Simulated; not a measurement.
# Pt4YbDySi4, PBE: a self-consistent calculation at fixed positions

Program: an electronic-structure code (development build), plane waves with its own PAW datasets. The cell is a crystal's, with a point defect. It was generated, and needn't be a real material.

## Input

Lengths are in Å, energies in eV and positions fractional. Keys for the starting density, mixing and convergence are left out.

```yaml
crystal:
  lattice:
    - [-2.093089, 1.981393, 4.993964]
    - [4.231864, 0.12933, -0.035402]
    - [2.351749, 6.321423, -5.044154]
  atoms:
    - { symbol: Pt, position: [0.121262, 0.248908, 0.62395] }
    - { symbol: Pt, position: [0.603996, 0.259207, 0.116342] }
    - { symbol: Pt, position: [0.377318, 0.747621, 0.878423] }
    - { symbol: Pt, position: [0.88057, 0.752948, 0.374151] }
    - { symbol: Yb, position: [0.014477, 0.019759, 0.993425] }
    - { symbol: Dy, position: [0.498306, 0.007156, 0.492784] }
    - { symbol: Si, position: [0.039508, 0.373452, 0.305045] }
    - { symbol: Si, position: [0.558949, 0.384275, 0.809957] }
    - { symbol: Si, position: [0.449275, 0.649779, 0.173056] }
    - { symbol: Si, position: [0.913793, 0.627362, 0.690319] }
kpoints:
  mp_grid: { grid: [4, 5, 3], shift: [0.5, 0.5, 0.5] }
magnetization:
  spin_polarized: false
scf:
  occupations: { method: fermi_dirac }
  lower_state_search: "off"
hamiltonian:
  pseudopotentials: { kind: paw }
  xc: pbe
basis:
  ecutwfc: 420
```

## Result

- Free energy: -77041.3359 eV per cell, -7704.1336 eV per atom (its zero depends on the PAW datasets)
- Energy extrapolated to zero smearing: -77040.8341 eV per cell
- Valence electrons: 132
- k-points at the start of the run: 30
- Spin: not polarised

Electrons near each atom are the smooth valence density's integral over a sphere (radii in Å: Pt 1.40, Yb 1.40, Dy 1.40, Si 1.40). The spheres may overlap, only waves up to 11 Å⁻¹ are summed, and the values aren't ionic charges.

| Atom | Electrons |
|---|---|
| Pt 1 | 17.19 |
| Pt 2 | 17.36 |
| Pt 3 | 17.30 |
| Pt 4 | 17.25 |
| Yb 5 | 22.03 |
| Dy 6 | 17.86 |
| Si 7 | 3.77 |
| Si 8 | 3.87 |
| Si 9 | 4.00 |
| Si 10 | 3.69 |

Long-wave Fourier components of the smooth valence density, as its integral over the cell times exp(-iG·r), in electrons:

| h k l | d, Å | Re | Im |
|---|---|---|---|
| 0 0 1 | 7.687 | 5.26 | 0.48 |
| 1 0 0 | 5.160 | 2.89 | -2.68 |
| 1 0 -1 | 4.988 | -22.8 | -4.12 |
| 1 -1 -1 | 3.914 | 30.6 | -0.34 |
| 0 1 0 | 3.868 | 27.6 | -2.68 |
| 0 0 2 | 3.843 | 30.1 | 2.59 |
| 1 0 1 | 3.813 | 24.5 | -0.80 |
| 0 1 1 | 3.777 | 3.52 | -1.54 |
| 1 -1 0 | 3.619 | 5.79 | -1.53 |
| 1 0 -2 | 3.611 | 2.83 | -3.56 |
| 1 -1 -2 | 3.369 | 3.90 | 1.06 |
| 0 1 -1 | 3.204 | 2.07 | -1.62 |
| 0 1 2 | 3.054 | -10.3 | -0.43 |
| 1 -1 1 | 2.872 | -9.69 | 0.90 |

This state isn't known to be the ground state.
